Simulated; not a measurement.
# Ru2Si2Ce, a composed functional: a self-consistent calculation at fixed positions

Program: an electronic-structure code (development build), plane waves with its own PAW datasets. The cell is strained, with displaced atoms. It was generated, and needn't be a real material.

## Input

Lengths are in Å, energies in eV and positions fractional. Keys for the starting density, mixing and convergence are left out.

```yaml
crystal:
  lattice:
    - [0.03992, 4.274943, 0.013031]
    - [4.165984, 0.03992, 0.015121]
    - [2.085258, 2.142184, -4.75927]
  atoms:
    - { symbol: Ru, position: [0.690947, 0.1827, 0.5749] }
    - { symbol: Ru, position: [0.342415, 0.758396, 0.497105] }
    - { symbol: Si, position: [0.308506, 0.336451, 0.291962] }
    - { symbol: Si, position: [0.622292, 0.651811, 0.742222] }
    - { symbol: Ce, position: [0.926754, 0.911865, 0.058747] }
kpoints:
  mp_grid: { grid: [5, 5, 4], shift: [0.5, 0.5, 0.0] }
magnetization:
  spin_polarized: false
scf:
  occupations: { method: fermi_dirac }
  lower_state_search: "off"
hamiltonian:
  pseudopotentials: { kind: paw }
  xc: { exchange: rpw86, correlation: pbe }
basis:
  ecutwfc: 420
```

## Result

- Free energy: -19772.4066 eV per cell, -3954.4813 eV per atom (its zero depends on the PAW datasets)
- Energy extrapolated to zero smearing: -19772.3093 eV per cell
- Valence electrons: 52
- k-points at the start of the run: 51
- Spin: not polarised

Electrons near each atom are the smooth valence density's integral over a sphere (radii in Å: Ru 1.40, Si 1.40, Ce 1.40). The spheres may overlap, only waves up to 11 Å⁻¹ are summed, and the values aren't ionic charges.

| Atom | Electrons |
|---|---|
| Ru 1 | 15.68 |
| Ru 2 | 15.76 |
| Si 3 | 3.83 |
| Si 4 | 4.77 |
| Ce 5 | 9.45 |

Long-wave Fourier components of the smooth valence density, as its integral over the cell times exp(-iG·r), in electrons:

| h k l | d, Å | Re | Im |
|---|---|---|---|
| 0 0 1 | 4.773 | -17.9 | 2.87 |
| 1 0 0 | 3.910 | -7.03 | 3.67 |
| 1 0 1 | 3.892 | 8.83 | -1.50 |
| 0 1 0 | 3.828 | 8.91 | 4.40 |
| 0 1 1 | 3.808 | 3.70 | 1.38 |
| 1 1 1 | 3.012 | -11.4 | 5.69 |
| 1 -1 0 | 2.955 | -11.3 | 5.45 |
| 1 0 -1 | 2.560 | 14.1 | 4.10 |
| 1 1 0 | 2.558 | 13.5 | 3.61 |
| 1 0 2 | 2.545 | 4.28 | -0.98 |
| 0 1 -1 | 2.538 | -3.88 | -0.34 |
| 1 1 2 | 2.536 | 17.9 | -4.89 |
| 0 1 2 | 2.520 | 0.20 | 0.29 |
| 1 -1 1 | 2.514 | 16.5 | -9.39 |

This state isn't known to be the ground state.
